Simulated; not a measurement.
# Bi2Na6, revPBE: a self-consistent calculation at fixed positions

Program: an electronic-structure code (development build), plane waves with its own PAW datasets. The cell is strained, with displaced atoms. It was generated, and needn't be a real material.

## Input

Lengths are in Å, energies in eV and positions fractional. Keys for the starting density, mixing and convergence are left out.

```yaml
crystal:
  lattice:
    - [5.436472, -0.097073, -0.064854]
    - [-2.802304, 4.857801, 0.006542]
    - [-0.114935, -0.052971, 10.066499]
  atoms:
    - { symbol: Bi, position: [0.335757, 0.626094, 0.243358] }
    - { symbol: Bi, position: [0.704339, 0.358721, 0.758142] }
    - { symbol: Na, position: [0.002884, 0.020449, 0.276722] }
    - { symbol: Na, position: [0.018178, 0.018752, 0.725828] }
    - { symbol: Na, position: [0.296874, 0.659648, 0.585686] }
    - { symbol: Na, position: [0.661433, 0.347498, 0.100885] }
    - { symbol: Na, position: [0.375979, 0.682272, 0.929763] }
    - { symbol: Na, position: [0.690325, 0.369429, 0.431474] }
kpoints:
  mp_grid: { grid: [4, 4, 2], shift: [0.5, 0.5, 0.0] }
magnetization:
  spin_polarized: false
scf:
  occupations: { method: methfessel_paxton, width: 0.0301 }
  lower_state_search: "off"
hamiltonian:
  pseudopotentials: { kind: paw }
  xc: revpbe
basis:
  ecutwfc: 420
```

## Result

- Free energy: -33748.3540 eV per cell, -4218.5442 eV per atom (its zero depends on the PAW datasets)
- Energy extrapolated to zero smearing: -33748.3540 eV per cell
- Valence electrons: 84
- k-points at the start of the run: 16
- Spin: not polarised

Electrons near each atom are the smooth valence density's integral over a sphere (radii in Å: Bi 1.40, Na 1.40). The spheres may overlap, only waves up to 11 Å⁻¹ are summed, and the values aren't ionic charges.

| Atom | Electrons |
|---|---|
| Bi 1 | 12.92 |
| Bi 2 | 12.90 |
| Na 3 | 8.28 |
| Na 4 | 8.26 |
| Na 5 | 8.22 |
| Na 6 | 8.21 |
| Na 7 | 8.21 |
| Na 8 | 8.22 |

Long-wave Fourier components of the smooth valence density, as its integral over the cell times exp(-iG·r), in electrons:

| h k l | d, Å | Re | Im |
|---|---|---|---|
| 0 0 1 | 10.064 | -1.92 | -0.57 |
| 0 0 2 | 5.032 | -22.5 | -1.92 |
| 0 1 0 | 4.807 | -17.2 | -1.06 |
| 1 -1 0 | 4.803 | -8.13 | 1.60 |
| 1 0 0 | 4.660 | -8.35 | 1.05 |
| 1 -1 -1 | 4.361 | -7.92 | 5.81 |
| 0 1 -1 | 4.357 | -5.26 | -1.14 |
| 0 1 1 | 4.319 | 2.83 | 3.09 |
| 1 -1 1 | 4.309 | 7.05 | -1.98 |
| 1 0 -1 | 4.270 | -0.02 | -2.10 |
| 1 0 1 | 4.187 | -12.4 | 2.99 |
| 1 -1 -2 | 3.501 | -11.9 | -3.76 |
| 0 1 -2 | 3.495 | -9.02 | 2.54 |
| 1 0 -2 | 3.464 | -9.87 | -0.17 |

This state isn't known to be the ground state.
